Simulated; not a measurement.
# Sc2C6, a composed functional: a self-consistent calculation at fixed positions

Program: an electronic-structure code (development build), plane waves with its own PAW datasets. The cell is a known structure type with other elements put in, at an estimated volume. It was generated, and needn't be a real material.

## Input

Lengths are in Å, energies in eV and positions fractional. Keys for the starting density, mixing and convergence are left out.

```yaml
crystal:
  lattice:
    - [5.443414, 0.0, 0.0]
    - [-2.721707, 4.714137, 0.0]
    - [0.0, 0.0, 3.125907]
  atoms:
    - { symbol: Sc, position: [0.3333, 0.6667, 0.25] }
    - { symbol: Sc, position: [0.6666, 0.3333, 0.75] }
    - { symbol: C, position: [0.375, 0.292, 0.25] }
    - { symbol: C, position: [0.083, 0.375, 0.75] }
    - { symbol: C, position: [0.708, 0.083, 0.25] }
    - { symbol: C, position: [0.625, 0.708, 0.75] }
    - { symbol: C, position: [0.917, 0.625, 0.25] }
    - { symbol: C, position: [0.292, 0.917, 0.75] }
kpoints:
  mp_grid: { grid: [4, 4, 6], shift: [0.0, 0.0, 0.0] }
magnetization:
  spin_polarized: false
scf:
  occupations: { method: fermi_dirac, width: 0.0668 }
  lower_state_search: "off"
hamiltonian:
  pseudopotentials: { kind: paw }
  xc: { exchange: { b88: 0.22, rpbe: 0.78 }, correlation: pbe }
basis:
  ecutwfc: 420
```

## Result

- Free energy: -5771.3431 eV per cell, -721.4179 eV per atom (its zero depends on the PAW datasets)
- Energy extrapolated to zero smearing: -5771.3056 eV per cell
- Valence electrons: 46
- k-points at the start of the run: 40
- Spin: not polarised

Electrons near each atom are the smooth valence density's integral over a sphere (radii in Å: Sc 1.40, C 1.06). The spheres may overlap, only waves up to 11 Å⁻¹ are summed, and the values aren't ionic charges.

| Atom | Electrons |
|---|---|
| Sc 1 | 10.84 |
| Sc 2 | 10.84 |
| C 3 | 3.40 |
| C 4 | 3.40 |
| C 5 | 3.40 |
| C 6 | 3.40 |
| C 7 | 3.40 |
| C 8 | 3.40 |

Long-wave Fourier components of the smooth valence density, as its integral over the cell times exp(-iG·r), in electrons:

| h k l | d, Å | Re | Im |
|---|---|---|---|
| 0 1 0 | 4.714 | -9.22 | 0.00 |
| 1 0 0 | 4.714 | -9.23 | 0.00 |
| 1 -1 0 | 4.714 | -9.23 | 0.00 |
| 1 1 0 | 2.722 | 7.05 | 0.00 |
| 1 -2 0 | 2.722 | 7.05 | 0.00 |
| 2 -1 0 | 2.722 | 7.05 | 0.01 |
| 0 1 1 | 2.605 | 6.88 | 0.00 |
| 0 1 -1 | 2.605 | -6.88 | 0.00 |
| 1 0 1 | 2.605 | -6.87 | 0.00 |
| 1 0 -1 | 2.605 | 6.87 | 0.00 |
| 1 -1 1 | 2.605 | 6.87 | 0.00 |
| 1 -1 -1 | 2.605 | -6.87 | 0.00 |
| 0 2 0 | 2.357 | -6.16 | 0.00 |
| 2 0 0 | 2.357 | -6.15 | 0.00 |

This state isn't known to be the ground state.
